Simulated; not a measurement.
# Co2O6BaPr, a composed functional: a self-consistent calculation at fixed positions

Program: an electronic-structure code (development build), plane waves with its own PAW datasets. The cell is a slab in vacuum. It was generated, and needn't be a real material.

## Input

Lengths are in Å, energies in eV and positions fractional. Keys for the starting density, mixing and convergence are left out.

```yaml
crystal:
  lattice:
    - [3.859393, 0.0, 0.0]
    - [0.063561, 7.48777, 0.0]
    - [0.0, 0.0, 14.809656]
  atoms:
    - { symbol: Co, position: [0.464794, 0.275549, 0.193837] }
    - { symbol: Co, position: [0.580544, 0.752045, 0.19648] }
    - { symbol: O, position: [0.987067, 0.24924, 0.19451] }
    - { symbol: O, position: [0.440124, 0.234894, 0.066218] }
    - { symbol: O, position: [0.043365, 0.784203, 0.195305] }
    - { symbol: O, position: [0.446514, 0.78545, 0.056894] }
    - { symbol: Ba, position: [0.035788, 0.997905, 0.065273] }
    - { symbol: Pr, position: [0.003434, 0.488351, 0.06232] }
    - { symbol: O, position: [0.511862, 0.988753, 0.194108] }
    - { symbol: O, position: [0.452847, 0.500724, 0.184833] }
kpoints:
  mp_grid: { grid: [5, 3, 1], shift: [0.5, 0.0, 0.0] }
magnetization:
  spin_polarized: false
scf:
  occupations: { method: fermi_dirac }
  lower_state_search: standard
hamiltonian:
  pseudopotentials: { kind: paw }
  xc: { exchange: r2scan, correlation: pbesol }
basis:
  ecutwfc: 500
```

## Result

- Free energy: -26620.5925 eV per cell, -2662.0593 eV per atom (its zero depends on the PAW datasets)
- Energy extrapolated to zero smearing: -26620.3639 eV per cell
- Valence electrons: 93
- k-points at the start of the run: 8
- Spin: not polarised

Electrons near each atom are the smooth valence density's integral over a sphere (radii in Å: Co 1.39, O 0.95, Ba 1.40, Pr 1.40). The spheres may overlap, only waves up to 11 Å⁻¹ are summed, and the values aren't ionic charges.

| Atom | Electrons |
|---|---|
| Co 1 | 17.58 |
| Co 2 | 17.27 |
| O 3 | 5.65 |
| O 4 | 5.67 |
| O 5 | 5.64 |
| O 6 | 5.61 |
| Ba 7 | 7.60 |
| Pr 8 | 10.25 |
| O 9 | 5.62 |
| O 10 | 5.77 |

Long-wave Fourier components of the smooth valence density, as its integral over the cell times exp(-iG·r), in electrons:

| h k l | d, Å | Re | Im |
|---|---|---|---|
| 0 0 1 | 14.810 | 50.9 | -67.0 |
| 0 1 0 | 7.488 | -1.74 | -0.25 |
| 0 0 2 | 7.405 | -20.3 | -57.6 |
| 0 1 1 | 6.682 | -1.46 | 0.39 |
| 0 1 -1 | 6.682 | -1.34 | -1.70 |
| 0 1 2 | 5.265 | -1.45 | 0.93 |
| 0 1 -2 | 5.265 | 0.80 | -2.39 |
| 0 0 3 | 4.937 | -34.7 | 0.45 |
| 0 1 3 | 4.122 | -0.97 | 1.75 |
| 0 1 -3 | 4.122 | 2.76 | -0.45 |
| 1 0 0 | 3.859 | -22.6 | -3.32 |
| 0 2 0 | 3.744 | -23.6 | 9.76 |
| 1 0 1 | 3.735 | -7.10 | 18.1 |
| 1 0 -1 | 3.735 | -6.47 | -26.2 |

This state isn't known to be the ground state.
